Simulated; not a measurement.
# FeSnPt2S4, PBE: a self-consistent calculation at fixed positions

Program: an electronic-structure code (development build), plane waves with its own PAW datasets. The cell is a known structure type with other elements put in, at an estimated volume. It was generated, and needn't be a real material.

## Input

Lengths are in Å, energies in eV and positions fractional. Keys for the starting density, mixing and convergence are left out.

```yaml
crystal:
  lattice:
    - [0.0, 5.617669, 0.0]
    - [5.617669, 0.0, 0.0]
    - [2.808835, 2.808835, -5.36321]
  atoms:
    - { symbol: Fe, position: [0.0, 0.0, 0.0] }
    - { symbol: Sn, position: [0.5, 0.5, 0.0] }
    - { symbol: Pt, position: [0.25, 0.75, 0.5] }
    - { symbol: Pt, position: [0.75, 0.25, 0.5] }
    - { symbol: S, position: [0.377, 0.377, 0.736] }
    - { symbol: S, position: [0.623, 0.113, 0.264] }
    - { symbol: S, position: [0.887, 0.887, 0.736] }
    - { symbol: S, position: [0.113, 0.623, 0.264] }
kpoints:
  mp_grid: { grid: [4, 4, 4], shift: [0.0, 0.0, 0.5] }
magnetization:
  spin_polarized: false
scf:
  occupations: { method: fermi_dirac }
  lower_state_search: "off"
hamiltonian:
  pseudopotentials: { kind: paw }
  xc: pbe
basis:
  ecutwfc: 420
```

## Result

- Free energy: -39158.6202 eV per cell, -4894.8275 eV per atom (its zero depends on the PAW datasets)
- Energy extrapolated to zero smearing: -39158.4700 eV per cell
- Valence electrons: 90
- k-points at the start of the run: 11
- Spin: not polarised

Electrons near each atom are the smooth valence density's integral over a sphere (radii in Å: Fe 1.40, Sn 1.40, Pt 1.40, S 1.32). The spheres may overlap, only waves up to 11 Å⁻¹ are summed, and the values aren't ionic charges.

| Atom | Electrons |
|---|---|
| Fe 1 | 15.40 |
| Sn 2 | 12.33 |
| Pt 3 | 17.11 |
| Pt 4 | 17.11 |
| S 5 | 5.50 |
| S 6 | 5.50 |
| S 7 | 5.50 |
| S 8 | 5.50 |

Long-wave Fourier components of the smooth valence density, as its integral over the cell times exp(-iG·r), in electrons:

| h k l | d, Å | Re | Im |
|---|---|---|---|
| 0 0 1 | 5.363 | -6.41 | 0.00 |
| 0 1 0 | 4.976 | 3.30 | 0.00 |
| 0 1 1 | 4.976 | 3.30 | 0.00 |
| 1 0 0 | 4.976 | 3.30 | 0.00 |
| 1 0 1 | 4.976 | 3.30 | 0.00 |
| 1 1 1 | 3.972 | -3.79 | 0.00 |
| 1 -1 0 | 3.972 | -3.79 | 0.00 |
| 1 1 0 | 3.192 | 43.2 | 11.3 |
| 1 1 2 | 3.192 | 43.2 | -11.3 |
| 1 -1 1 | 3.192 | 43.2 | 11.3 |
| 1 -1 -1 | 3.192 | 43.2 | -11.3 |
| 0 1 2 | 3.016 | 3.05 | 0.00 |
| 0 1 -1 | 3.016 | 3.05 | 0.00 |
| 1 0 2 | 3.016 | 3.05 | 0.00 |

This state isn't known to be the ground state.
